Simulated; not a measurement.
# BiKO6Li6, r2SCAN: a self-consistent calculation at fixed positions

Program: an electronic-structure code (development build), plane waves with its own PAW datasets. The cell is disordered. It was generated, and needn't be a real material.

## Input

Lengths are in Å, energies in eV and positions fractional. Keys for the starting density, mixing and convergence are left out.

```yaml
crystal:
  lattice:
    - [5.336047, -0.473127, 0.729389]
    - [-0.211095, 5.739693, 0.354315]
    - [0.21918, 1.137587, 5.443306]
  atoms:
    - { symbol: Bi, position: [0.676687, 0.797214, 0.767225] }
    - { symbol: K, position: [0.229139, 0.327889, 0.966687] }
    - { symbol: O, position: [0.397974, 0.66812, 0.580363] }
    - { symbol: O, position: [0.373923, 0.988015, 0.639849] }
    - { symbol: O, position: [0.796659, 0.489624, 0.014121] }
    - { symbol: O, position: [0.983565, 0.972558, 0.888986] }
    - { symbol: O, position: [0.116338, 0.731863, 0.991276] }
    - { symbol: O, position: [0.264749, 0.870265, 0.403743] }
    - { symbol: Li, position: [0.444419, 0.651822, 0.222766] }
    - { symbol: Li, position: [0.111287, 0.219477, 0.513711] }
    - { symbol: Li, position: [0.918857, 0.898113, 0.31536] }
    - { symbol: Li, position: [0.577084, 0.131147, 0.279061] }
    - { symbol: Li, position: [0.740073, 0.23245, 0.826846] }
    - { symbol: Li, position: [0.793989, 0.467912, 0.38674] }
kpoints:
  mp_grid: { grid: [4, 4, 4], shift: [0.0, 0.0, 0.0] }
magnetization:
  spin_polarized: false
scf:
  occupations: { method: fermi_dirac, width: 0.0206 }
  lower_state_search: "off"
hamiltonian:
  pseudopotentials: { kind: paw }
  xc: r2scan
basis:
  ecutwfc: 500
```

## Result

- Free energy: -18581.8199 eV per cell, -1327.2728 eV per atom (its zero depends on the PAW datasets)
- Energy extrapolated to zero smearing: -18581.8198 eV per cell
- Valence electrons: 78
- k-points at the start of the run: 36
- Spin: not polarised

Electrons near each atom are the smooth valence density's integral over a sphere (radii in Å: Bi 1.40, K 1.40, O 0.95, Li 1.40). The spheres may overlap, only waves up to 11 Å⁻¹ are summed, and the values aren't ionic charges.

| Atom | Electrons |
|---|---|
| Bi 1 | 13.19 |
| K 2 | 8.00 |
| O 3 | 5.63 |
| O 4 | 5.57 |
| O 5 | 5.63 |
| O 6 | 5.65 |
| O 7 | 5.47 |
| O 8 | 5.55 |
| Li 9 | 3.15 |
| Li 10 | 2.86 |
| Li 11 | 3.03 |
| Li 12 | 3.09 |
| Li 13 | 3.05 |
| Li 14 | 2.81 |

Long-wave Fourier components of the smooth valence density, as the integral over the cell of the density times exp(-iG·r), in electrons:

| h k l | d, Å | Re | Im |
|---|---|---|---|
| 0 1 0 | 5.478 | 6.53 | 16.8 |
| 1 0 0 | 5.271 | -1.82 | -2.25 |
| 0 0 1 | 5.271 | 6.62 | 14.3 |
| 0 1 1 | 4.493 | -15.8 | 2.12 |
| 1 -1 0 | 4.151 | 2.61 | 1.34 |
| 1 0 1 | 4.144 | 7.58 | 2.17 |
| 1 1 0 | 3.522 | -0.67 | -9.11 |
| 1 1 1 | 3.470 | -1.17 | 1.57 |
| 1 0 -1 | 3.415 | 16.4 | 9.02 |
| 1 -1 -1 | 3.371 | 15.8 | -11.2 |
| 0 1 -1 | 3.350 | -2.21 | -9.98 |
| 1 -1 1 | 3.162 | -1.56 | 4.60 |
| 0 2 1 | 2.776 | -4.08 | -0.79 |
| 0 2 0 | 2.739 | -4.50 | 7.63 |

This state isn't known to be the ground state.
